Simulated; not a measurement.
# Sr2C2O6, PBEsol: a self-consistent calculation at fixed positions

Program: an electronic-structure code (development build), plane waves with its own PAW datasets. The cell is a known structure type with other elements put in, then strained and with its atoms displaced. It was generated, and needn't be a real material.

## Input

Lengths are in Å, energies in eV and positions fractional. Keys for the starting density, mixing and convergence are left out.

```yaml
crystal:
  lattice:
    - [5.88937, 0.002974, 0.007285]
    - [0.002478, 4.787114, 0.050009]
    - [-1.19073, 0.038223, 3.833655]
  atoms:
    - { symbol: Sr, position: [0.708902, 0.228511, 0.376909] }
    - { symbol: Sr, position: [0.339657, 0.74819, 0.710117] }
    - { symbol: C, position: [0.171369, 0.240073, 0.064249] }
    - { symbol: C, position: [0.8241, 0.738451, 0.922825] }
    - { symbol: O, position: [0.107688, 0.271136, 0.670481] }
    - { symbol: O, position: [0.901992, 0.72904, 0.312074] }
    - { symbol: O, position: [0.340255, 0.476144, 0.16583] }
    - { symbol: O, position: [0.689316, 0.988125, 0.830012] }
    - { symbol: O, position: [0.683008, 0.504914, 0.801994] }
    - { symbol: O, position: [0.295937, 0.032203, 0.155569] }
kpoints:
  mp_grid: { grid: [3, 4, 5], shift: [0.0, 0.0, 0.0] }
magnetization:
  spin_polarized: false
scf:
  occupations: { method: fermi_dirac, width: 0.0895 }
  lower_state_search: "off"
hamiltonian:
  pseudopotentials: { kind: paw }
  xc: pbesol
basis:
  ecutwfc: 420
```

## Result

- Free energy: -10841.4083 eV per cell, -1084.1408 eV per atom (its zero depends on the PAW datasets)
- Energy extrapolated to zero smearing: -10841.3993 eV per cell
- Valence electrons: 64
- k-points at the start of the run: 31
- Spin: not polarised

Electrons near each atom are the smooth valence density's integral over a sphere (radii in Å: Sr 1.40, C 1.06, O 0.95). The spheres may overlap, only waves up to 11 Å⁻¹ are summed, and the values aren't ionic charges.

| Atom | Electrons |
|---|---|
| Sr 1 | 8.44 |
| Sr 2 | 8.39 |
| C 3 | 5.02 |
| C 4 | 4.57 |
| O 5 | 5.68 |
| O 6 | 5.66 |
| O 7 | 5.78 |
| O 8 | 5.87 |
| O 9 | 5.85 |
| O 10 | 6.06 |

Long-wave Fourier components of the smooth valence density, as the integral over the cell of the density times exp(-iG·r), in electrons:

| h k l | d, Å | Re | Im |
|---|---|---|---|
| 1 0 0 | 5.626 | -3.12 | 0.89 |
| 0 1 0 | 4.786 | -0.74 | -1.28 |
| 0 0 1 | 3.834 | 3.68 | 2.20 |
| 1 0 -1 | 3.721 | 0.41 | -1.24 |
| 1 1 0 | 3.658 | -1.44 | -0.88 |
| 1 -1 0 | 3.633 | 1.96 | 1.20 |
| 0 1 1 | 3.023 | -2.37 | 1.24 |
| 0 1 -1 | 2.963 | 4.15 | 2.56 |
| 1 -1 -1 | 2.960 | 16.5 | 1.19 |
| 1 1 -1 | 2.916 | -14.2 | -0.83 |
| 2 0 0 | 2.813 | -16.9 | 1.63 |
| 1 0 1 | 2.806 | -7.16 | -4.49 |
| 2 0 -1 | 2.677 | -16.6 | 2.29 |
| 1 1 1 | 2.441 | 4.05 | 0.35 |

This state isn't known to be the ground state.
